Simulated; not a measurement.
# NbF4S, PBE: a self-consistent calculation at fixed positions

Program: an electronic-structure code (development build), plane waves with its own PAW datasets. The cell is a crystal's, with a point defect. It was generated, and needn't be a real material.

## Input

Lengths are in Å, energies in eV and positions fractional. Keys for the starting density, mixing and convergence are left out.

```yaml
crystal:
  lattice:
    - [-0.007917, 4.64395, 0.004698]
    - [4.634554, -0.007917, 0.024519]
    - [2.28892, 2.313342, -4.579725]
  atoms:
    - { symbol: Nb, position: [0.002006, 0.003374, 0.001819] }
    - { symbol: F, position: [0.504035, 0.008165, 0.990906] }
    - { symbol: F, position: [0.997877, 0.504069, 0.992193] }
    - { symbol: F, position: [0.23437, 0.227696, 0.540411] }
    - { symbol: F, position: [0.775798, 0.784256, 0.446282] }
    - { symbol: S, position: [0.514314, 0.523276, 0.96048] }
kpoints:
  mp_grid: { grid: [4, 4, 4], shift: [0.0, 0.0, 0.0] }
magnetization:
  spin_polarized: false
scf:
  occupations: { method: fermi_dirac }
  lower_state_search: "off"
hamiltonian:
  pseudopotentials: { kind: paw }
  xc: pbe
basis:
  ecutwfc: 420
```

## Result

- Free energy: -8684.5606 eV per cell, -1447.4268 eV per atom (its zero depends on the PAW datasets)
- Energy extrapolated to zero smearing: -8684.4630 eV per cell
- Valence electrons: 47
- k-points at the start of the run: 36
- Spin: not polarised

Electrons near each atom are the smooth valence density's integral over a sphere (radii in Å: Nb 1.40, F 0.96, S 1.32). The spheres may overlap, only waves up to 11 Å⁻¹ are summed, and the values aren't ionic charges.

| Atom | Electrons |
|---|---|
| Nb 1 | 10.83 |
| F 2 | 6.64 |
| F 3 | 6.65 |
| F 4 | 6.60 |
| F 5 | 6.63 |
| S 6 | 4.89 |

Long-wave Fourier components of the smooth valence density, as its integral over the cell times exp(-iG·r), in electrons:

| h k l | d, Å | Re | Im |
|---|---|---|---|
| 0 0 1 | 4.594 | 13.5 | 1.05 |
| 0 1 0 | 4.156 | 6.99 | 0.08 |
| 1 0 0 | 4.148 | 6.40 | 0.36 |
| 1 0 1 | 4.141 | 6.85 | -0.56 |
| 0 1 1 | 4.120 | 6.24 | -0.72 |
| 1 -1 0 | 3.286 | 10.1 | -0.08 |
| 1 1 1 | 3.275 | 10.1 | -0.70 |
| 1 -1 1 | 2.680 | -11.9 | -0.74 |
| 1 1 0 | 2.678 | -12.0 | 0.46 |
| 1 -1 -1 | 2.665 | -12.2 | 0.32 |
| 1 1 2 | 2.655 | -12.1 | -0.59 |
| 0 1 -1 | 2.568 | -0.65 | 0.84 |
| 1 0 -1 | 2.559 | -0.23 | 1.11 |
| 1 0 2 | 2.554 | -0.53 | -1.03 |

This state isn't known to be the ground state.
